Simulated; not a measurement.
# Ba9As12Li12, a composed functional: a self-consistent calculation at fixed positions

Program: an electronic-structure code (development build), plane waves with its own PAW datasets. The cell is a slab in vacuum. It was generated, and needn't be a real material.

## Input

Lengths are in Å, energies in eV and positions fractional. Keys for the starting density, mixing and convergence are left out.

```yaml
crystal:
  lattice:
    - [8.957127, 0.0, 0.0]
    - [-2.866413, 6.686856, 0.0]
    - [0.0, 0.0, 23.763832]
  atoms:
    - { symbol: Ba, position: [0.008595, 0.019353, 0.008317] }
    - { symbol: Ba, position: [0.182449, 0.08065, 0.203717] }
    - { symbol: Ba, position: [0.35828, 0.190556, 0.398301] }
    - { symbol: Ba, position: [0.780579, 0.38243, 0.041699] }
    - { symbol: Ba, position: [0.932248, 0.456375, 0.235911] }
    - { symbol: Ba, position: [0.096448, 0.530976, 0.421527] }
    - { symbol: Ba, position: [0.402189, 0.710944, 0.173543] }
    - { symbol: Ba, position: [0.58855, 0.764888, 0.368567] }
    - { symbol: Ba, position: [0.744514, 0.917068, 0.568324] }
    - { symbol: As, position: [0.085007, 0.725439, 0.108021] }
    - { symbol: As, position: [0.247761, 0.816925, 0.303518] }
    - { symbol: As, position: [0.401078, 0.849497, 0.4984] }
    - { symbol: As, position: [0.09863, 0.37963, 0.112453] }
    - { symbol: As, position: [0.260064, 0.451614, 0.298287] }
    - { symbol: As, position: [0.435288, 0.569955, 0.500245] }
    - { symbol: As, position: [0.628024, 0.810066, 0.055391] }
    - { symbol: As, position: [0.794891, 0.892014, 0.244112] }
    - { symbol: As, position: [0.954002, 0.976105, 0.436812] }
    - { symbol: As, position: [0.545733, 0.257726, 0.161683] }
    - { symbol: As, position: [0.739058, 0.373582, 0.355503] }
    - { symbol: As, position: [0.871666, 0.433096, 0.550868] }
    - { symbol: Li, position: [0.41922, 0.965906, 0.078147] }
    - { symbol: Li, position: [0.609655, 0.09143, 0.263621] }
    - { symbol: Li, position: [0.739214, 0.156352, 0.465563] }
    - { symbol: Li, position: [0.426688, 0.392323, 0.082345] }
    - { symbol: Li, position: [0.568275, 0.508633, 0.267982] }
    - { symbol: Li, position: [0.771099, 0.611299, 0.469972] }
    - { symbol: Li, position: [0.759221, 0.081284, 0.145559] }
    - { symbol: Li, position: [0.923915, 0.146968, 0.323807] }
    - { symbol: Li, position: [0.068346, 0.242252, 0.524805] }
    - { symbol: Li, position: [0.750763, 0.705062, 0.156622] }
    - { symbol: Li, position: [0.915078, 0.790313, 0.348522] }
    - { symbol: Li, position: [0.096515, 0.839244, 0.527134] }
kpoints:
  mp_grid: { grid: [3, 3, 1], shift: [0.0, 0.0, 0.0] }
magnetization:
  spin_polarized: false
scf:
  occupations: { method: fermi_dirac }
  lower_state_search: "off"
hamiltonian:
  pseudopotentials: { kind: paw }
  xc: { exchange: { slater: 0.14, b88: 0.86 }, correlation: lda }
basis:
  ecutwfc: 420
```

## Result

- Free energy: -115145.1769 eV per cell, -3489.2478 eV per atom (its zero depends on the PAW datasets)
- Energy extrapolated to zero smearing: -115144.9986 eV per cell
- Valence electrons: 306
- k-points at the start of the run: 5
- Spin: not polarised

Electrons near each atom are the smooth valence density's integral over a sphere (radii in Å: Ba 1.40, As 1.40, Li 1.40). The spheres may overlap, only waves up to 11 Å⁻¹ are summed, and the values aren't ionic charges.

| Atom | Electrons |
|---|---|
| Ba 1 | 7.34 |
| Ba 2 | 7.42 |
| Ba 3 | 7.37 |
| Ba 4 | 7.37 |
| Ba 5 | 7.42 |
| Ba 6 | 7.40 |
| Ba 7 | 7.44 |
| Ba 8 | 7.42 |
| Ba 9 | 7.37 |
| As 10 | 14.06 |
| As 11 | 14.02 |
| As 12 | 14.26 |
| As 13 | 14.07 |
| As 14 | 14.08 |
| As 15 | 14.24 |
| As 16 | 13.99 |
| As 17 | 14.17 |
| As 18 | 14.12 |
| As 19 | 14.10 |
| As 20 | 14.08 |
| As 21 | 13.93 |
| Li 22 | 2.61 |
| Li 23 | 2.60 |
| Li 24 | 2.57 |
| Li 25 | 2.57 |
| Li 26 | 2.60 |
| Li 27 | 2.64 |
| Li 28 | 2.64 |
| Li 29 | 2.64 |
| Li 30 | 2.54 |
| Li 31 | 2.68 |
| Li 32 | 2.73 |
| Li 33 | 2.47 |

Long-wave Fourier components of the smooth valence density, as the integral over the cell of the density times exp(-iG·r), in electrons:

| h k l | d, Å | Re | Im |
|---|---|---|---|
| 0 0 1 | 23.764 | -42.3 | -156 |
| 0 0 2 | 11.882 | 31.5 | -23.7 |
| 1 0 0 | 8.233 | 10.1 | 10.2 |
| 0 0 3 | 7.921 | -31.7 | -24.4 |
| 1 0 1 | 7.779 | -3.30 | -2.45 |
| 1 0 -1 | 7.779 | 14.9 | 1.91 |
| 1 0 2 | 6.767 | 9.88 | 11.2 |
| 1 0 -2 | 6.767 | -5.53 | 16.1 |
| 0 1 0 | 6.687 | -11.2 | 23.9 |
| 1 -1 0 | 6.622 | -13.1 | 24.7 |
| 0 1 1 | 6.437 | 13.7 | -2.93 |
| 0 1 -1 | 6.437 | 1.58 | -15.4 |
| 1 -1 1 | 6.379 | 9.56 | -4.19 |
| 1 -1 -1 | 6.379 | 1.41 | -12.9 |

This state isn't known to be the ground state.
